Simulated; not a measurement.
# Ni3Se2Cs2, a composed functional: a self-consistent calculation at fixed positions

Program: an electronic-structure code (development build), plane waves with its own PAW datasets. The cell is a known structure type with other elements put in, at an estimated volume. It was generated, and needn't be a real material.

## Input

Lengths are in Å, energies in eV and positions fractional. Keys for the starting density, mixing and convergence are left out.

```yaml
crystal:
  lattice:
    - [2.93408, 5.08197, 0.0]
    - [-2.93408, 5.08197, 0.0]
    - [0.0, -3.38798, 4.975195]
  atoms:
    - { symbol: Ni, position: [0.0, 0.0, 0.5] }
    - { symbol: Ni, position: [0.5, 0.0, 0.5] }
    - { symbol: Ni, position: [0.0, 0.5, 0.5] }
    - { symbol: Se, position: [0.2809, 0.2809, 0.8427] }
    - { symbol: Se, position: [0.7191, 0.7191, 0.1573] }
    - { symbol: Cs, position: [0.5, 0.5, 0.5] }
    - { symbol: Cs, position: [0.0, 0.0, 0.0] }
kpoints:
  mp_grid: { grid: [2, 2, 2], shift: [0, 0, 0] }
magnetization:
  spin_polarized: false
scf:
  occupations: { method: gaussian, width: 0.2203 }
hamiltonian:
  pseudopotentials: { kind: paw }
  xc:
    exchange: pbe
    correlation: pbe
    exx: { coeff: 0.312, omega: 0.269 }
basis:
  ecutwfc: 420
```

## Result

The hybrid ran on the mesh above. Its free energy and density were then corrected to a 4×4×4 mesh, by adding the change that a PBE run showed between the two meshes.

- Free energy: -39807.6898 eV per cell, -5686.8128 eV per atom (its zero depends on the PAW datasets)
- Valence electrons: 104
- k-points at the start of the run: 4
- Spin: not polarised

Electrons near each atom are the smooth valence density's integral over a sphere (radii in Å: Ni 1.38, Se 1.40, Cs 1.40). The spheres may overlap, only waves up to 11 Å⁻¹ are summed, and the values aren't ionic charges.

| Atom | Electrons |
|---|---|
| Ni 1 | 17.61 |
| Ni 2 | 17.61 |
| Ni 3 | 17.61 |
| Se 4 | 15.19 |
| Se 5 | 15.19 |
| Cs 6 | 6.81 |
| Cs 7 | 6.77 |

Long-wave Fourier components of the smooth valence density, as its integral over the cell times exp(-iG·r), in electrons:

| h k l | d, Å | Re | Im |
|---|---|---|---|
| 0 0 1 | 4.975 | -33.3 | 0.00 |
| 0 1 0 | 4.811 | 10.8 | 0.00 |
| 1 0 0 | 4.811 | 10.8 | 0.00 |
| 1 1 -1 | 4.811 | 10.8 | 0.00 |
| 0 1 -1 | 4.200 | -29.7 | 0.00 |
| 1 0 -1 | 4.200 | -29.7 | 0.00 |
| 1 1 0 | 4.200 | -29.7 | 0.00 |
| 0 1 1 | 3.008 | 7.79 | 0.00 |
| 1 0 1 | 3.008 | 7.79 | 0.00 |
| 1 1 -2 | 3.008 | 7.79 | 0.00 |
| 1 2 -1 | 2.934 | 13.5 | 0.00 |
| 1 -1 0 | 2.934 | 13.5 | 0.00 |
| 2 1 -1 | 2.934 | 13.5 | 0.00 |
| 0 1 -2 | 2.574 | -3.48 | 0.00 |

This state isn't known to be the ground state.
